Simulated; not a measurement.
# Li2Ho2O4, PBE: a self-consistent calculation at fixed positions

Program: an electronic-structure code (development build), plane waves with its own PAW datasets. The cell is a known structure type with other elements put in, at an estimated volume. It was generated, and needn't be a real material.

## Input

Lengths are in Å, energies in eV and positions fractional. Keys for the starting density, mixing and convergence are left out.

```yaml
crystal:
  lattice:
    - [3.09835589, -1.78883577, 5.30745601]
    - [-1.54917845, 2.68325866, 0.0]
    - [3.09835589, 1.78883577, -5.30745601]
  atoms:
    - { symbol: Li, position: [0.0, 0.0, 0.5] }
    - { symbol: Li, position: [0.5, 0.0, 0.0] }
    - { symbol: Ho, position: [0.0, 0.0, 0.0] }
    - { symbol: Ho, position: [0.5, 0.0, 0.5] }
    - { symbol: O, position: [0.024, 0.524, 0.238] }
    - { symbol: O, position: [0.524, 0.524, 0.738] }
    - { symbol: O, position: [0.476, 0.476, 0.262] }
    - { symbol: O, position: [0.976, 0.476, 0.762] }
kpoints:
  mp_grid: { grid: [4, 7, 4], shift: [0.5, 0.0, 0.0] }
magnetization:
  spin_polarized: true
scf:
  occupations: { method: fermi_dirac, width: 0.0536 }
hamiltonian:
  pseudopotentials: { kind: paw }
  xc: pbe
basis:
  ecutwfc: 420
```

## Result

- Free energy: -25327.2589 eV per cell, -3165.9074 eV per atom (its zero depends on the PAW datasets)
- Energy extrapolated to zero smearing: -25327.2587 eV per cell
- Valence electrons: 72
- k-points at the start of the run: 56 (the crystal's symmetry wasn't imposed)
- Spin: collinear
- Total spin moment of the cell: about 0.0 μB

Electrons near each atom are the smooth valence density's integral over a sphere (radii in Å: Li 1.40, Ho 1.40, O 0.95). The spheres may overlap, only waves up to 11 Å⁻¹ are summed, and the values aren't ionic charges. The spin moments are the program's own, from other spheres that don't overlap.

| Atom | Electrons | Spin moment, μB |
|---|---|---|
| Li 1 | 2.73 | 0.00 |
| Li 2 | 2.73 | 0.00 |
| Ho 3 | 19.73 | -3.79 |
| Ho 4 | 19.73 | 3.79 |
| O 5 | 5.81 | -0.01 |
| O 6 | 5.81 | 0.01 |
| O 7 | 5.81 | 0.01 |
| O 8 | 5.81 | -0.01 |

Long-wave Fourier components of the smooth valence density, as the integral over the cell of the density times exp(-iG·r), in electrons:

| h k l | d, Å | Re | Im |
|---|---|---|---|
| 1 0 -1 | 5.308 | 35.7 | 0.00 |
| 2 0 -2 | 2.654 | 13.2 | 0.00 |
| 1 -1 -1 | 2.646 | 19.9 | 0.00 |
| 1 -1 1 | 2.646 | 19.9 | 0.00 |
| 1 0 1 | 2.646 | 19.9 | 0.00 |
| 0 1 0 | 2.543 | 11.3 | 0.00 |
| 2 -1 0 | 2.543 | 11.3 | 0.00 |
| 0 0 2 | 2.543 | 11.3 | 0.00 |
| 2 -1 -2 | 2.225 | 37.6 | 0.00 |
| 0 1 -2 | 2.225 | 37.6 | 0.00 |
| 2 0 0 | 2.225 | 37.6 | 0.00 |
| 1 1 -1 | 2.052 | 11.4 | 0.00 |
| 3 -1 -1 | 2.052 | 11.4 | 0.00 |
| 1 0 -3 | 2.052 | 11.4 | 0.00 |

This state isn't known to be the ground state. An open f shell has many self-consistent states, and a run often ends in a higher one.
